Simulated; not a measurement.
# S8Pd2Re2Na2, a composed functional: a self-consistent calculation at fixed positions

Program: an electronic-structure code (development build), plane waves with its own PAW datasets. The cell is a known structure type with other elements put in, at an estimated volume. It was generated, and needn't be a real material.

## Input

Lengths are in Å, energies in eV and positions fractional. Keys for the starting density, mixing and convergence are left out.

```yaml
crystal:
  lattice:
    - [0.0, 7.160025, 0.0]
    - [7.160025, 0.0, 0.0]
    - [3.580013, 3.580013, -5.992065]
  atoms:
    - { symbol: S, position: [0.29176, 0.491, 0.71724] }
    - { symbol: S, position: [0.491, 0.991, 0.71724] }
    - { symbol: S, position: [0.991, 0.79176, 0.71724] }
    - { symbol: S, position: [0.79176, 0.29176, 0.71724] }
    - { symbol: S, position: [0.20824, 0.70824, 0.28276] }
    - { symbol: S, position: [0.009, 0.20824, 0.28276] }
    - { symbol: S, position: [0.509, 0.009, 0.28276] }
    - { symbol: S, position: [0.70824, 0.509, 0.28276] }
    - { symbol: Pd, position: [0.0, 0.5, 0.0] }
    - { symbol: Pd, position: [0.5, 0.0, 0.0] }
    - { symbol: Re, position: [0.25, 0.75, 0.5] }
    - { symbol: Re, position: [0.75, 0.25, 0.5] }
    - { symbol: Na, position: [0.25, 0.25, 0.5] }
    - { symbol: Na, position: [0.75, 0.75, 0.5] }
kpoints:
  mp_grid: { grid: [3, 3, 3], shift: [0.0, 0.0, 0.0] }
magnetization:
  spin_polarized: false
scf:
  occupations: { method: fermi_dirac }
  lower_state_search: "off"
hamiltonian:
  pseudopotentials: { kind: paw }
  xc: { exchange: b88, correlation: lda }
basis:
  ecutwfc: 420
```

## Result

- Free energy: -46448.0100 eV per cell, -3317.7150 eV per atom (its zero depends on the PAW datasets)
- Energy extrapolated to zero smearing: -46447.8571 eV per cell
- Valence electrons: 132
- k-points at the start of the run: 6
- Spin: not polarised

Electrons near each atom are the smooth valence density's integral over a sphere (radii in Å: S 1.32, Pd 1.40, Re 1.40, Na 1.40). The spheres may overlap, only waves up to 11 Å⁻¹ are summed, and the values aren't ionic charges.

| Atom | Electrons |
|---|---|
| S 1 | 5.93 |
| S 2 | 5.93 |
| S 3 | 5.93 |
| S 4 | 5.93 |
| S 5 | 5.93 |
| S 6 | 5.93 |
| S 7 | 5.93 |
| S 8 | 5.93 |
| Pd 9 | 17.72 |
| Pd 10 | 17.72 |
| Re 11 | 15.28 |
| Re 12 | 15.28 |
| Na 13 | 8.21 |
| Na 14 | 8.21 |

Long-wave Fourier components of the smooth valence density, as its integral over the cell times exp(-iG·r), in electrons:

| h k l | d, Å | Re | Im |
|---|---|---|---|
| 0 0 1 | 5.992 | -17.5 | 0.00 |
| 1 -1 0 | 5.063 | -51.1 | 0.00 |
| 1 1 1 | 5.063 | -51.1 | 0.00 |
| 1 1 0 | 3.867 | -19.3 | 0.00 |
| 1 1 2 | 3.867 | -19.3 | 0.00 |
| 1 -1 1 | 3.867 | -19.3 | 0.00 |
| 1 -1 -1 | 3.867 | -19.3 | 0.00 |
| 0 2 1 | 3.580 | 51.2 | 0.00 |
| 2 0 1 | 3.580 | 51.2 | 0.00 |
| 1 2 1 | 3.094 | 10.7 | 0.00 |
| 1 2 2 | 3.094 | 10.7 | 0.00 |
| 1 -2 0 | 3.094 | -10.7 | 0.00 |
| 1 -2 -1 | 3.094 | -10.7 | 0.00 |
| 2 1 1 | 3.094 | -10.7 | 0.00 |

This state isn't known to be the ground state.
